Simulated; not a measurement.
# Mg6O8, revPBE: a self-consistent calculation at fixed positions

Program: an electronic-structure code (development build), plane waves with its own PAW datasets. The cell is a known structure type with other elements put in, at an estimated volume. It was generated, and needn't be a real material.

## Input

Lengths are in Å, energies in eV and positions fractional. Keys for the starting density, mixing and convergence are left out.

```yaml
crystal:
  lattice:
    - [0.0, 4.381101, 4.381101]
    - [4.381101, 0.0, 4.381101]
    - [4.381101, 4.381101, 0.0]
  atoms:
    - { symbol: Mg, position: [0.125, 0.125, 0.125] }
    - { symbol: Mg, position: [0.875, 0.875, 0.875] }
    - { symbol: Mg, position: [0.5, 0.5, 0.5] }
    - { symbol: Mg, position: [0.0, 0.5, 0.5] }
    - { symbol: Mg, position: [0.5, 0.5, 0.0] }
    - { symbol: Mg, position: [0.5, 0.0, 0.5] }
    - { symbol: O, position: [0.263, 0.263, 0.263] }
    - { symbol: O, position: [0.289, 0.737, 0.737] }
    - { symbol: O, position: [0.263, 0.263, 0.711] }
    - { symbol: O, position: [0.737, 0.289, 0.737] }
    - { symbol: O, position: [0.711, 0.263, 0.263] }
    - { symbol: O, position: [0.737, 0.737, 0.737] }
    - { symbol: O, position: [0.263, 0.711, 0.263] }
    - { symbol: O, position: [0.737, 0.737, 0.289] }
kpoints:
  mp_grid: { grid: [4, 4, 4], shift: [0.0, 0.0, 0.0] }
magnetization:
  spin_polarized: false
scf:
  occupations: { method: fermi_dirac }
  lower_state_search: "off"
hamiltonian:
  pseudopotentials: { kind: paw }
  xc: revpbe
basis:
  ecutwfc: 420
```

## Result

- Free energy: -16111.3632 eV per cell, -1150.8117 eV per atom (its zero depends on the PAW datasets)
- Energy extrapolated to zero smearing: -16111.0586 eV per cell
- Valence electrons: 108
- k-points at the start of the run: 8
- Spin: not polarised

Electrons near each atom are the smooth valence density's integral over a sphere (radii in Å: Mg 1.40, O 0.95). The spheres may overlap, only waves up to 11 Å⁻¹ are summed, and the values aren't ionic charges.

| Atom | Electrons |
|---|---|
| Mg 1 | 9.20 |
| Mg 2 | 9.20 |
| Mg 3 | 9.67 |
| Mg 4 | 9.67 |
| Mg 5 | 9.67 |
| Mg 6 | 9.67 |
| O 7 | 5.61 |
| O 8 | 5.61 |
| O 9 | 5.61 |
| O 10 | 5.61 |
| O 11 | 5.61 |
| O 12 | 5.61 |
| O 13 | 5.61 |
| O 14 | 5.61 |

Long-wave Fourier components of the smooth valence density, as its integral over the cell times exp(-iG·r), in electrons:

| h k l | d, Å | Re | Im |
|---|---|---|---|
| 0 0 1 | 5.059 | -10.5 | 0.00 |
| 0 1 0 | 5.059 | -10.5 | 0.00 |
| 1 0 0 | 5.059 | -10.5 | 0.00 |
| 1 1 1 | 5.059 | 10.5 | 0.00 |
| 0 1 -1 | 3.098 | 15.3 | 0.00 |
| 1 0 -1 | 3.098 | 15.3 | 0.00 |
| 1 1 2 | 3.098 | -15.3 | 0.00 |
| 1 2 1 | 3.098 | -15.3 | 0.00 |
| 1 -1 0 | 3.098 | 15.3 | 0.00 |
| 2 1 1 | 3.098 | -15.3 | 0.00 |
| 0 1 2 | 2.642 | -21.5 | 0.00 |
| 0 2 1 | 2.642 | -21.5 | 0.00 |
| 1 0 2 | 2.642 | -21.5 | 0.00 |
| 1 1 -1 | 2.642 | 21.5 | 0.00 |

This state isn't known to be the ground state.
